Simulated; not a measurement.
# Cs2Cl6Re, a composed functional: a self-consistent calculation at fixed positions

Program: an electronic-structure code (development build), plane waves with its own PAW datasets. The cell matches entry 1539495 of the Crystallography Open Database, at 0.970 times its volume per atom.

## Input

Lengths are in Å, energies in eV and positions fractional. Keys for the starting density, mixing and convergence are left out.

```yaml
crystal:
  lattice:
    - [0.0, 5.076062, 5.076062]
    - [5.076062, 0.0, 5.076062]
    - [5.076062, 5.076062, 0.0]
  atoms:
    - { symbol: Cs, position: [0.25, 0.25, 0.25] }
    - { symbol: Cs, position: [0.75, 0.75, 0.75] }
    - { symbol: Cl, position: [0.7698, 0.2302, 0.2302] }
    - { symbol: Cl, position: [0.2302, 0.7698, 0.2302] }
    - { symbol: Cl, position: [0.2302, 0.7698, 0.7698] }
    - { symbol: Cl, position: [0.7698, 0.2302, 0.7698] }
    - { symbol: Cl, position: [0.2302, 0.2302, 0.7698] }
    - { symbol: Cl, position: [0.7698, 0.7698, 0.2302] }
    - { symbol: Re, position: [0.0, 0.0, 0.0] }
kpoints:
  mp_grid: { grid: [3, 3, 3], shift: [0.0, 0.0, 0.0] }
magnetization:
  spin_polarized: false
scf:
  occupations: { method: fermi_dirac }
  lower_state_search: "off"
hamiltonian:
  pseudopotentials: { kind: paw }
  xc: { exchange: r2scan, correlation: pbesol }
basis:
  ecutwfc: 500
```

## Result

- Free energy: -28818.6250 eV per cell, -3202.0694 eV per atom (its zero depends on the PAW datasets)
- Energy extrapolated to zero smearing: -28818.4461 eV per cell
- Valence electrons: 75
- k-points at the start of the run: 4
- Spin: not polarised

Electrons near each atom are the smooth valence density's integral over a sphere (radii in Å: Cs 1.40, Cl 1.28, Re 1.40). The spheres may overlap, only waves up to 11 Å⁻¹ are summed, and the values aren't ionic charges.

| Atom | Electrons |
|---|---|
| Cs 1 | 6.69 |
| Cs 2 | 6.69 |
| Cl 3 | 6.31 |
| Cl 4 | 6.31 |
| Cl 5 | 6.31 |
| Cl 6 | 6.31 |
| Cl 7 | 6.31 |
| Cl 8 | 6.31 |
| Re 9 | 13.69 |

Long-wave Fourier components of the smooth valence density, as its integral over the cell times exp(-iG·r), in electrons:

| h k l | d, Å | Re | Im |
|---|---|---|---|
| 0 0 1 | 5.861 | 16.8 | 0.00 |
| 0 1 0 | 5.861 | 16.8 | 0.00 |
| 1 0 0 | 5.861 | 16.8 | 0.00 |
| 1 1 1 | 5.861 | 16.8 | 0.00 |
| 0 1 1 | 5.076 | 11.4 | 0.00 |
| 1 0 1 | 5.076 | 11.4 | 0.00 |
| 1 1 0 | 5.076 | 11.4 | 0.00 |
| 0 1 -1 | 3.589 | 9.40 | 0.00 |
| 1 0 -1 | 3.589 | 9.40 | 0.00 |
| 1 1 2 | 3.589 | 9.40 | 0.00 |
| 1 2 1 | 3.589 | 9.40 | 0.00 |
| 1 -1 0 | 3.589 | 9.40 | 0.00 |
| 2 1 1 | 3.589 | 9.40 | 0.00 |
| 0 1 2 | 3.061 | 7.42 | 0.00 |

This state isn't known to be the ground state.
